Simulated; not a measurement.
# LuNi5, a composed functional: a self-consistent calculation at fixed positions

Program: an electronic-structure code (development build), plane waves with its own PAW datasets. The cell is a known structure type with other elements put in, then strained and with its atoms displaced. It was generated, and needn't be a real material.

## Input

Lengths are in Å, energies in eV and positions fractional. Keys for the starting density, mixing and convergence are left out.

```yaml
crystal:
  lattice:
    - [0.016273, 3.238302, 3.291603]
    - [3.343955, -0.050249, 3.358124]
    - [3.334893, 3.295762, -0.041187]
  atoms:
    - { symbol: Lu, position: [0.986857, 0.022188, 0.003804] }
    - { symbol: Ni, position: [0.61818, 0.594407, 0.643893] }
    - { symbol: Ni, position: [0.152959, 0.604458, 0.646251] }
    - { symbol: Ni, position: [0.613805, 0.605168, 0.123306] }
    - { symbol: Ni, position: [0.633049, 0.108735, 0.61779] }
    - { symbol: Ni, position: [0.251194, 0.261862, 0.249089] }
kpoints:
  mp_grid: { grid: [5, 5, 5], shift: [0.0, 0.0, 0.0] }
magnetization:
  spin_polarized: false
scf:
  occupations: { method: fermi_dirac }
  lower_state_search: "off"
hamiltonian:
  pseudopotentials: { kind: paw }
  xc: { exchange: r2scan, correlation: pbe }
basis:
  ecutwfc: 500
```

## Result

- Free energy: -43965.5745 eV per cell, -7327.5957 eV per atom (its zero depends on the PAW datasets)
- Energy extrapolated to zero smearing: -43965.4434 eV per cell
- Valence electrons: 115
- k-points at the start of the run: 63
- Spin: not polarised

Electrons near each atom are the smooth valence density's integral over a sphere (radii in Å: Lu 1.40, Ni 1.38). The spheres may overlap, only waves up to 11 Å⁻¹ are summed, and the values aren't ionic charges.

| Atom | Electrons |
|---|---|
| Lu 1 | 23.20 |
| Ni 2 | 18.19 |
| Ni 3 | 18.17 |
| Ni 4 | 18.09 |
| Ni 5 | 18.07 |
| Ni 6 | 17.59 |

Long-wave Fourier components of the smooth valence density, as its integral over the cell times exp(-iG·r), in electrons:

| h k l | d, Å | Re | Im |
|---|---|---|---|
| 0 1 0 | 3.885 | -6.44 | -0.42 |
| 0 0 1 | 3.871 | 0.82 | 7.92 |
| 1 1 1 | 3.807 | -0.27 | -7.52 |
| 1 0 0 | 3.783 | -4.62 | 5.40 |
| 1 1 0 | 3.344 | 10.0 | 0.77 |
| 0 1 1 | 3.331 | 0.66 | -2.23 |
| 1 0 1 | 3.291 | 5.87 | 0.41 |
| 0 1 -1 | 2.385 | 25.6 | 2.07 |
| 1 2 1 | 2.369 | 26.2 | -7.71 |
| 1 0 -1 | 2.351 | 26.1 | 1.96 |
| 1 1 2 | 2.344 | 25.8 | -6.84 |
| 1 -1 0 | 2.338 | 26.4 | 6.92 |
| 2 1 1 | 2.308 | 26.4 | 5.00 |
| 1 2 0 | 2.035 | 22.1 | 27.9 |

This state isn't known to be the ground state.
